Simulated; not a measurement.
# Bi4S3Tl, r2SCAN: a self-consistent calculation at fixed positions

Program: an electronic-structure code (development build), plane waves with its own PAW datasets. The cell is a crystal's, with a point defect. It was generated, and needn't be a real material.

## Input

Lengths are in Å, energies in eV and positions fractional. Keys for the starting density, mixing and convergence are left out.

```yaml
crystal:
  lattice:
    - [2.220053, 3.824268, 0.025168]
    - [-2.218066, 3.823121, 0.048237]
    - [-0.073281, -2.415725, 13.865728]
  atoms:
    - { symbol: Bi, position: [0.144352, 0.144422, 0.431389] }
    - { symbol: Bi, position: [0.856884, 0.862705, 0.575386] }
    - { symbol: Bi, position: [0.283611, 0.290404, 0.85779] }
    - { symbol: Bi, position: [0.717163, 0.718889, 0.137936] }
    - { symbol: S, position: [0.019403, 0.985204, 0.00013] }
    - { symbol: S, position: [0.403502, 0.44158, 0.283398] }
    - { symbol: S, position: [0.560574, 0.588997, 0.725644] }
    - { symbol: Tl, position: [0.695723, 0.515765, 0.947305] }
kpoints:
  mp_grid: { grid: [5, 5, 2], shift: [0.5, 0.0, 0.5] }
magnetization:
  spin_polarized: false
scf:
  occupations: { method: fermi_dirac, width: 0.0877 }
  lower_state_search: "off"
hamiltonian:
  pseudopotentials: { kind: paw }
  xc: r2scan
basis:
  ecutwfc: 500
```

## Result

- Free energy: -63815.2190 eV per cell, -7976.9024 eV per atom (its zero depends on the PAW datasets)
- Energy extrapolated to zero smearing: -63815.1544 eV per cell
- Valence electrons: 91
- k-points at the start of the run: 25
- Spin: not polarised

Electrons near each atom are the smooth valence density's integral over a sphere (radii in Å: Bi 1.40, S 1.32, Tl 1.40). The spheres may overlap, only waves up to 11 Å⁻¹ are summed, and the values aren't ionic charges.

| Atom | Electrons |
|---|---|
| Bi 1 | 12.67 |
| Bi 2 | 12.67 |
| Bi 3 | 12.86 |
| Bi 4 | 12.63 |
| S 5 | 5.48 |
| S 6 | 4.99 |
| S 7 | 5.05 |
| Tl 8 | 11.86 |

Long-wave Fourier components of the smooth valence density, as its integral over the cell times exp(-iG·r), in electrons:

| h k l | d, Å | Re | Im |
|---|---|---|---|
| 0 0 1 | 13.888 | 7.89 | 4.93 |
| 0 0 2 | 6.944 | 15.5 | 6.70 |
| 0 0 3 | 4.629 | -10.0 | 7.33 |
| 0 1 0 | 3.828 | -3.32 | 1.66 |
| 1 0 0 | 3.823 | 2.41 | 6.89 |
| 1 1 -1 | 3.800 | 3.41 | -8.74 |
| 1 0 -1 | 3.775 | -13.3 | 8.91 |
| 1 1 0 | 3.773 | -12.0 | -7.66 |
| 0 1 -1 | 3.761 | -21.5 | 4.37 |
| 0 1 1 | 3.623 | -12.1 | -0.82 |
| 1 0 1 | 3.603 | -9.05 | 6.32 |
| 1 1 -2 | 3.567 | -7.60 | -8.47 |
| 1 1 1 | 3.500 | -8.35 | -6.41 |
| 1 0 -2 | 3.486 | -10.9 | 8.26 |

This state isn't known to be the ground state.
